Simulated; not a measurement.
# B2Os3Lu, PBE: a self-consistent calculation at fixed positions

Program: an electronic-structure code (development build), plane waves with its own PAW datasets. The cell is strained, with displaced atoms. It was generated, and needn't be a real material.

## Input

Lengths are in Å, energies in eV and positions fractional. Keys for the starting density, mixing and convergence are left out.

```yaml
crystal:
  lattice:
    - [5.529848, 0.016806, 0.006627]
    - [-2.75037, 4.744269, 0.010026]
    - [0.003722, 0.008652, 3.098043]
  atoms:
    - { symbol: B, position: [0.333503, 0.65609, 0.019595] }
    - { symbol: B, position: [0.674228, 0.32298, 0.046441] }
    - { symbol: Os, position: [0.519228, 0.039422, 0.516574] }
    - { symbol: Os, position: [0.493851, 0.510075, 0.503458] }
    - { symbol: Os, position: [0.004547, 0.50864, 0.562587] }
    - { symbol: Lu, position: [0.018727, 0.014213, 0.019951] }
kpoints:
  mp_grid: { grid: [4, 4, 6], shift: [0.5, 0.5, 0.5] }
magnetization:
  spin_polarized: false
scf:
  occupations: { method: fermi_dirac }
  lower_state_search: "off"
hamiltonian:
  pseudopotentials: { kind: paw }
  xc: pbe
basis:
  ecutwfc: 420
```

## Result

- Free energy: -49199.2399 eV per cell, -8199.8733 eV per atom (its zero depends on the PAW datasets)
- Energy extrapolated to zero smearing: -49199.1759 eV per cell
- Valence electrons: 79
- k-points at the start of the run: 48
- Spin: not polarised

Electrons near each atom are the smooth valence density's integral over a sphere (radii in Å: B 1.15, Os 1.40, Lu 1.40). The spheres may overlap, only waves up to 11 Å⁻¹ are summed, and the values aren't ionic charges.

| Atom | Electrons |
|---|---|
| B 1 | 3.24 |
| B 2 | 3.44 |
| Os 3 | 15.25 |
| Os 4 | 15.16 |
| Os 5 | 15.17 |
| Lu 6 | 22.92 |

Long-wave Fourier components of the smooth valence density, as its integral over the cell times exp(-iG·r), in electrons:

| h k l | d, Å | Re | Im |
|---|---|---|---|
| 1 0 0 | 4.792 | 6.28 | -1.75 |
| 1 -1 0 | 4.767 | 6.21 | -1.04 |
| 0 1 0 | 4.753 | 5.82 | -3.66 |
| 0 0 1 | 3.098 | -7.10 | 1.97 |
| 2 -1 0 | 2.765 | 10.1 | -3.80 |
| 1 1 0 | 2.756 | 10.5 | 0.33 |
| 1 -2 0 | 2.742 | 10.8 | -3.26 |
| 1 0 1 | 2.607 | 22.6 | -1.93 |
| 0 1 1 | 2.602 | 21.4 | -4.49 |
| 1 -1 -1 | 2.599 | 21.5 | 5.35 |
| 1 -1 1 | 2.597 | 21.4 | -5.23 |
| 1 0 -1 | 2.596 | 22.6 | -2.56 |
| 0 1 -1 | 2.589 | 22.0 | 3.66 |
| 2 0 0 | 2.396 | 33.7 | -4.92 |

This state isn't known to be the ground state.
